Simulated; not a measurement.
# C3SiH10, PBE: a self-consistent calculation at fixed positions

Program: an electronic-structure code (development build), plane waves with its own PAW datasets. The system is an isolated atom, molecule or cluster in a periodic box.

## Input

Lengths are in Å, energies in eV and positions fractional. Keys for the starting density, mixing and convergence are left out.

```yaml
crystal:
  lattice:
    - [11.563407, 0.0, 0.0]
    - [0.0, 11.797271, 0.0]
    - [0.0, 0.0, 12.461435]
  atoms:
    - { symbol: C, position: [0.546007909, 0.505773281, 0.392149065] }
    - { symbol: Si, position: [0.445811687, 0.445478087, 0.50169462] }
    - { symbol: C, position: [0.490012322, 0.516540589, 0.624886024] }
    - { symbol: C, position: [0.578708281, 0.599385428, 0.619111337] }
    - { symbol: H, position: [0.525342848, 0.470106951, 0.319509965] }
    - { symbol: H, position: [0.547496863, 0.573760838, 0.388200365] }
    - { symbol: H, position: [0.635640584, 0.462545351, 0.40575563] }
    - { symbol: H, position: [0.344323486, 0.48313401, 0.466228905] }
    - { symbol: H, position: [0.44298665, 0.337497757, 0.49662413] }
    - { symbol: H, position: [0.417202698, 0.554677612, 0.669963109] }
    - { symbol: H, position: [0.529687701, 0.441031138, 0.676305515] }
    - { symbol: H, position: [0.563439119, 0.662502243, 0.564291682] }
    - { symbol: H, position: [0.616586239, 0.625767217, 0.680490035] }
    - { symbol: H, position: [0.655676514, 0.553043954, 0.575439512] }
kpoints:
  mp_grid: { grid: [1, 1, 1], shift: [0.0, 0.0, 0.0] }
magnetization:
  spin_polarized: false
scf:
  occupations: { method: fermi_dirac }
  lower_state_search: "off"
hamiltonian:
  pseudopotentials: { kind: paw }
  xc: pbe
basis:
  ecutwfc: 420
```

## Result

- Free energy: -1544.4060 eV per cell, -110.3147 eV per atom (its zero depends on the PAW datasets)
- Energy extrapolated to zero smearing: -1544.4060 eV per cell
- Valence electrons: 26
- k-points at the start of the run: 1
- Spin: not polarised

Electrons near each atom are the smooth valence density's integral over a sphere (radii in Å: C 1.06, Si 1.40, H 0.66). The spheres may overlap, only waves up to 11 Å⁻¹ are summed, and the values aren't ionic charges.

| Atom | Electrons |
|---|---|
| C 1 | 4.81 |
| Si 2 | 4.70 |
| C 3 | 4.63 |
| C 4 | 4.96 |
| H 5 | 0.95 |
| H 6 | 1.34 |
| H 7 | 0.78 |
| H 8 | 0.84 |
| H 9 | 0.87 |
| H 10 | 0.86 |
| H 11 | 0.77 |
| H 12 | 0.97 |
| H 13 | 1.10 |
| H 14 | 0.79 |

Long-wave Fourier components of the smooth valence density, as its integral over the cell times exp(-iG·r), in electrons:

| h k l | d, Å | Re | Im |
|---|---|---|---|
| 0 0 1 | 12.461 | -19.3 | 4.08 |
| 0 1 0 | 11.797 | -22.5 | 2.48 |
| 1 0 0 | 11.563 | -22.3 | 2.98 |
| 0 1 1 | 8.567 | 13.9 | -4.30 |
| 0 1 -1 | 8.567 | 19.4 | 1.69 |
| 1 0 1 | 8.476 | 15.8 | -5.21 |
| 1 0 -1 | 8.476 | 17.1 | 1.78 |
| 1 1 0 | 8.258 | 16.8 | -4.39 |
| 1 -1 0 | 8.258 | 21.9 | -0.42 |
| 1 1 1 | 6.884 | -9.75 | 3.93 |
| 1 1 -1 | 6.884 | -14.5 | 0.94 |
| 1 -1 1 | 6.884 | -18.2 | 4.05 |
| 1 -1 -1 | 6.884 | -14.2 | -3.35 |
| 0 0 2 | 6.231 | 5.27 | -4.31 |

This state isn't known to be the ground state.
